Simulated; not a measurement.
# Pd2TmIn, r2SCAN: a self-consistent calculation at fixed positions

Program: an electronic-structure code (development build), plane waves with its own PAW datasets. The cell is a known structure type with other elements put in, then strained and with its atoms displaced. It was generated, and needn't be a real material.

## Input

Lengths are in Å, energies in eV and positions fractional. Keys for the starting density, mixing and convergence are left out.

```yaml
crystal:
  lattice:
    - [-0.015909, 3.231667, 3.27414]
    - [3.229744, -0.032703, 3.290935]
    - [3.25496, 3.273679, -0.05792]
  atoms:
    - { symbol: Pd, position: [0.269847, 0.25467, 0.220172] }
    - { symbol: Pd, position: [0.792042, 0.728869, 0.734571] }
    - { symbol: Tm, position: [0.525071, 0.504657, 0.493037] }
    - { symbol: In, position: [0.983347, 0.033622, 0.010073] }
kpoints:
  mp_grid: { grid: [5, 5, 5], shift: [0.5, 0.5, 0.0] }
magnetization:
  spin_polarized: false
scf:
  occupations: { method: cold, width: 0.1418 }
hamiltonian:
  pseudopotentials: { kind: paw }
  xc: r2scan
basis:
  ecutwfc: 500
```

## Result

- Free energy: -32507.7982 eV per cell, -8126.9496 eV per atom (its zero depends on the PAW datasets)
- Energy extrapolated to zero smearing: -32507.7951 eV per cell
- Valence electrons: 72
- k-points at the start of the run: 63
- Spin: not polarised

Electrons near each atom are the smooth valence density's integral over a sphere (radii in Å: Pd 1.40, Tm 1.40, In 1.40). The spheres may overlap, only waves up to 11 Å⁻¹ are summed, and the values aren't ionic charges.

| Atom | Electrons |
|---|---|
| Pd 1 | 17.46 |
| Pd 2 | 17.46 |
| Tm 3 | 21.05 |
| In 4 | 11.67 |

Long-wave Fourier components of the smooth valence density, as its integral over the cell times exp(-iG·r), in electrons:

| h k l | d, Å | Re | Im |
|---|---|---|---|
| 0 0 1 | 3.831 | -7.50 | -1.18 |
| 0 1 0 | 3.792 | -11.1 | -1.49 |
| 1 0 0 | 3.767 | -6.67 | 3.35 |
| 1 1 1 | 3.743 | -9.56 | 1.00 |
| 1 1 0 | 3.311 | -0.38 | -0.39 |
| 1 0 1 | 3.268 | -0.18 | -0.24 |
| 0 1 1 | 3.250 | -0.07 | -6.77 |
| 0 1 -1 | 2.353 | 37.3 | -3.48 |
| 1 0 -1 | 2.334 | 35.9 | -7.72 |
| 1 1 2 | 2.308 | 36.5 | -0.09 |
| 1 2 1 | 2.305 | 36.2 | -3.45 |
| 1 -1 0 | 2.302 | 35.7 | -4.25 |
| 2 1 1 | 2.300 | 35.7 | -7.71 |
| 1 1 -1 | 2.011 | -7.42 | 2.72 |

This state isn't known to be the ground state.
